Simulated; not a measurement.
# S2, r2SCAN: a self-consistent calculation at fixed positions

Program: an electronic-structure code (development build), plane waves with its own PAW datasets. The system is an isolated atom, molecule or cluster in a periodic box.

## Input

Lengths are in Å, energies in eV and positions fractional. Keys for the starting density, mixing and convergence are left out.

```yaml
crystal:
  lattice:
    - [9.306097, 0.0, 0.0]
    - [0.0, 12.150675, 0.0]
    - [0.0, 0.0, 11.656293]
  atoms:
    - { symbol: S, position: [0.81271, 0.554015, 0.805125] }
    - { symbol: S, position: [0.885575, 0.687427, 0.714987] }
kpoints:
  mp_grid: { grid: [1, 1, 1], shift: [0.0, 0.0, 0.0] }
magnetization:
  spin_polarized: false
scf:
  occupations: { method: fermi_dirac, width: 0.1101 }
  lower_state_search: "off"
hamiltonian:
  pseudopotentials: { kind: paw }
  xc: r2scan
basis:
  ecutwfc: 500
```

## Result

- Free energy: -1809.6509 eV per cell, -904.8255 eV per atom (its zero depends on the PAW datasets)
- Energy extrapolated to zero smearing: -1809.4983 eV per cell
- Valence electrons: 12
- k-points at the start of the run: 1
- Spin: not polarised

Electrons near each atom are the smooth valence density's integral over a sphere (radii in Å: S 1.32). The spheres may overlap, only waves up to 11 Å⁻¹ are summed, and the values aren't ionic charges.

| Atom | Electrons |
|---|---|
| S 1 | 5.11 |
| S 2 | 5.11 |

Long-wave Fourier components of the smooth valence density, as its integral over the cell times exp(-iG·r), in electrons:

| h k l | d, Å | Re | Im |
|---|---|---|---|
| 0 1 0 | 12.151 | -7.55 | 7.16 |
| 0 0 1 | 11.656 | 0.69 | 10.8 |
| 1 0 0 | 9.306 | 6.20 | 8.64 |
| 0 1 1 | 8.412 | -7.75 | -7.21 |
| 0 1 -1 | 8.412 | 5.28 | 6.33 |
| 1 1 0 | 7.388 | -8.15 | -1.56 |
| 1 -1 0 | 7.388 | 1.37 | -10.0 |
| 1 0 1 | 7.273 | -7.93 | 6.49 |
| 1 0 -1 | 7.273 | 7.63 | -4.78 |
| 1 1 1 | 6.240 | 1.15 | -9.03 |
| 1 1 -1 | 6.240 | -1.48 | 5.72 |
| 1 -1 1 | 6.240 | 8.67 | 0.63 |
| 1 -1 -1 | 6.240 | -9.49 | -1.91 |
| 0 2 0 | 6.075 | 0.35 | -6.52 |

This state isn't known to be the ground state.
